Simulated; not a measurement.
# Hf2Pd, r2SCAN: a self-consistent calculation at fixed positions

Program: an electronic-structure code (development build), plane waves with its own PAW datasets. The cell is a crystal's, with a point defect. It was generated, and needn't be a real material.

## Input

Lengths are in Å, energies in eV and positions fractional. Keys for the starting density, mixing and convergence are left out.

```yaml
crystal:
  lattice:
    - [0.023376, 3.264513, 0.010145]
    - [3.284918, 0.023376, -0.02953]
    - [1.704382, 1.626687, -5.556328]
  atoms:
    - { symbol: Hf, position: [0.945811, 0.054957, 0.010337] }
    - { symbol: Hf, position: [0.386527, 0.3721, 0.351944] }
    - { symbol: Pd, position: [0.740572, 0.676604, 0.684777] }
kpoints:
  mp_grid: { grid: [6, 6, 3], shift: [0.0, 0.0, 0.5] }
magnetization:
  spin_polarized: false
scf:
  occupations: { method: cold, width: 0.2211 }
  lower_state_search: "off"
hamiltonian:
  pseudopotentials: { kind: paw }
  xc: r2scan
basis:
  ecutwfc: 500
```

## Result

- Free energy: -38452.7635 eV per cell, -12817.5878 eV per atom (its zero depends on the PAW datasets)
- Energy extrapolated to zero smearing: -38452.7614 eV per cell
- Valence electrons: 70
- k-points at the start of the run: 56
- Spin: not polarised

Electrons near each atom are the smooth valence density's integral over a sphere (radii in Å: Hf 1.40, Pd 1.40). The spheres may overlap, only waves up to 11 Å⁻¹ are summed, and the values aren't ionic charges.

| Atom | Electrons |
|---|---|
| Hf 1 | 24.06 |
| Hf 2 | 24.00 |
| Pd 3 | 17.39 |

Long-wave Fourier components of the smooth valence density, as its integral over the cell times exp(-iG·r), in electrons:

| h k l | d, Å | Re | Im |
|---|---|---|---|
| 0 0 1 | 5.546 | 2.86 | -5.33 |
| 0 1 1 | 3.165 | 5.71 | 1.21 |
| 1 0 0 | 3.137 | 2.62 | 6.39 |
| 0 1 0 | 3.134 | -0.98 | -8.04 |
| 1 0 1 | 3.126 | 5.08 | 17.2 |
| 0 0 2 | 2.773 | 4.06 | 5.57 |
| 0 1 2 | 2.478 | 36.0 | -16.5 |
| 1 0 -1 | 2.455 | 37.2 | -0.64 |
| 1 0 2 | 2.439 | 34.4 | -11.0 |
| 0 1 -1 | 2.434 | 38.4 | -5.45 |
| 1 1 1 | 2.332 | 32.4 | -15.5 |
| 1 -1 0 | 2.299 | 33.0 | 4.13 |
| 1 1 2 | 2.156 | 2.13 | 3.20 |
| 1 1 0 | 2.143 | 6.70 | 8.90 |

This state isn't known to be the ground state.
